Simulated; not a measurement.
# Pb2Se2O6, a composed functional: a self-consistent calculation at fixed positions

Program: an electronic-structure code (development build), plane waves with its own PAW datasets. The cell is strained, with displaced atoms. It was generated, and needn't be a real material.

## Input

Lengths are in Å, energies in eV and positions fractional. Keys for the starting density, mixing and convergence are left out.

```yaml
crystal:
  lattice:
    - [4.545976, -0.014976, 0.009197]
    - [-0.018173, 5.561182, -0.115862]
    - [-1.877444, -0.127402, 6.472652]
  atoms:
    - { symbol: Pb, position: [0.669068, 0.272226, 0.27953] }
    - { symbol: Pb, position: [0.35102, 0.749982, 0.677936] }
    - { symbol: Se, position: [0.070097, 0.750062, 0.180206] }
    - { symbol: Se, position: [0.90388, 0.237572, 0.807634] }
    - { symbol: O, position: [0.691323, 0.726984, 0.128597] }
    - { symbol: O, position: [0.275172, 0.24998, 0.874621] }
    - { symbol: O, position: [0.202218, 0.533109, 0.33082] }
    - { symbol: O, position: [0.838002, 0.010112, 0.664707] }
    - { symbol: O, position: [0.779858, 0.488868, 0.644902] }
    - { symbol: O, position: [0.203066, 0.976884, 0.332575] }
kpoints:
  mp_grid: { grid: [4, 3, 3], shift: [0.5, 0.5, 0.5] }
magnetization:
  spin_polarized: false
scf:
  occupations: { method: fermi_dirac, width: 0.0102 }
  lower_state_search: "off"
hamiltonian:
  pseudopotentials: { kind: paw }
  xc: { exchange: { rpbe: 0.77, pbe: 0.23 }, correlation: vwn5 }
basis:
  ecutwfc: 420
```

## Result

- Free energy: -38511.0734 eV per cell, -3851.1073 eV per atom (its zero depends on the PAW datasets)
- Energy extrapolated to zero smearing: -38511.0734 eV per cell
- Valence electrons: 96
- k-points at the start of the run: 18
- Spin: not polarised

Electrons near each atom are the smooth valence density's integral over a sphere (radii in Å: Pb 1.40, Se 1.40, O 0.95). The spheres may overlap, only waves up to 11 Å⁻¹ are summed, and the values aren't ionic charges.

| Atom | Electrons |
|---|---|
| Pb 1 | 11.71 |
| Pb 2 | 11.75 |
| Se 3 | 17.76 |
| Se 4 | 17.58 |
| O 5 | 5.80 |
| O 6 | 5.85 |
| O 7 | 5.91 |
| O 8 | 6.00 |
| O 9 | 5.70 |
| O 10 | 5.91 |

Long-wave Fourier components of the smooth valence density, as its integral over the cell times exp(-iG·r), in electrons:

| h k l | d, Å | Re | Im |
|---|---|---|---|
| 0 0 1 | 6.472 | -0.12 | -1.13 |
| 0 1 0 | 5.558 | -1.24 | 1.36 |
| 1 0 0 | 4.368 | 15.4 | 1.75 |
| 0 1 -1 | 4.306 | -14.1 | -5.33 |
| 1 0 -1 | 4.200 | 12.1 | 1.19 |
| 0 1 1 | 4.133 | 15.1 | 0.92 |
| 1 -1 0 | 3.464 | -15.4 | -1.27 |
| 1 1 0 | 3.405 | 21.5 | -2.52 |
| 1 1 -1 | 3.367 | -31.1 | 1.54 |
| 1 -1 -1 | 3.335 | 33.5 | -2.82 |
| 0 0 2 | 3.236 | -36.2 | -5.15 |
| 1 0 1 | 3.230 | -0.63 | 1.15 |
| 1 0 -2 | 3.033 | -18.2 | -3.48 |
| 0 1 -2 | 2.848 | -30.5 | 1.25 |

This state isn't known to be the ground state.
